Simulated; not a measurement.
# PbF5Zn, PBE: a self-consistent calculation at fixed positions

Program: an electronic-structure code (development build), plane waves with its own PAW datasets. The cell is a crystal's, with a point defect. It was generated, and needn't be a real material.

## Input

Lengths are in Å, energies in eV and positions fractional. Keys for the starting density, mixing and convergence are left out.

```yaml
crystal:
  lattice:
    - [2.549215, 4.417675, -0.034473]
    - [-2.460839, 4.366651, 0.073805]
    - [-0.127484, -2.907548, 4.589934]
  atoms:
    - { symbol: Pb, position: [0.52551, 0.439351, 0.437104] }
    - { symbol: F, position: [0.230632, 0.645449, 0.802452] }
    - { symbol: F, position: [0.941435, 0.23787, 0.805272] }
    - { symbol: F, position: [0.735764, 0.346744, 0.220578] }
    - { symbol: F, position: [0.108634, 0.672765, 0.264306] }
    - { symbol: F, position: [0.347158, 0.101787, 0.189372] }
    - { symbol: Zn, position: [0.989573, 0.994085, 0.940502] }
kpoints:
  mp_grid: { grid: [4, 4, 4], shift: [0.5, 0.0, 0.0] }
magnetization:
  spin_polarized: false
scf:
  occupations: { method: fermi_dirac }
  lower_state_search: "off"
hamiltonian:
  pseudopotentials: { kind: paw }
  xc: pbe
basis:
  ecutwfc: 420
```

## Result

- Free energy: -19259.9195 eV per cell, -2751.4171 eV per atom (its zero depends on the PAW datasets)
- Energy extrapolated to zero smearing: -19259.8834 eV per cell
- Valence electrons: 61
- k-points at the start of the run: 32
- Spin: not polarised

Electrons near each atom are the smooth valence density's integral over a sphere (radii in Å: Pb 1.40, F 0.96, Zn 1.40). The spheres may overlap, only waves up to 11 Å⁻¹ are summed, and the values aren't ionic charges.

| Atom | Electrons |
|---|---|
| Pb 1 | 13.22 |
| F 2 | 6.82 |
| F 3 | 6.91 |
| F 4 | 6.93 |
| F 5 | 6.82 |
| F 6 | 6.83 |
| Zn 7 | 14.06 |

Long-wave Fourier components of the smooth valence density, as its integral over the cell times exp(-iG·r), in electrons:

| h k l | d, Å | Re | Im |
|---|---|---|---|
| 0 0 1 | 4.600 | 7.02 | -6.67 |
| 1 1 -1 | 4.173 | -1.59 | -9.02 |
| 0 1 0 | 4.165 | -4.24 | -7.70 |
| 1 0 0 | 4.142 | 7.41 | -4.67 |
| 1 0 -1 | 3.759 | 15.5 | -14.2 |
| 1 1 0 | 3.721 | 25.4 | 2.67 |
| 0 1 -1 | 3.589 | 19.3 | -4.80 |
| 0 1 1 | 2.750 | 11.0 | 3.89 |
| 1 1 -2 | 2.700 | 7.96 | -14.6 |
| 1 0 1 | 2.670 | 14.7 | 7.80 |
| 2 1 -1 | 2.550 | -1.64 | -3.36 |
| 1 2 -1 | 2.505 | 8.62 | -5.58 |
| 1 -1 0 | 2.503 | -0.96 | -5.72 |
| 1 0 -2 | 2.372 | -4.14 | -2.12 |

This state isn't known to be the ground state.
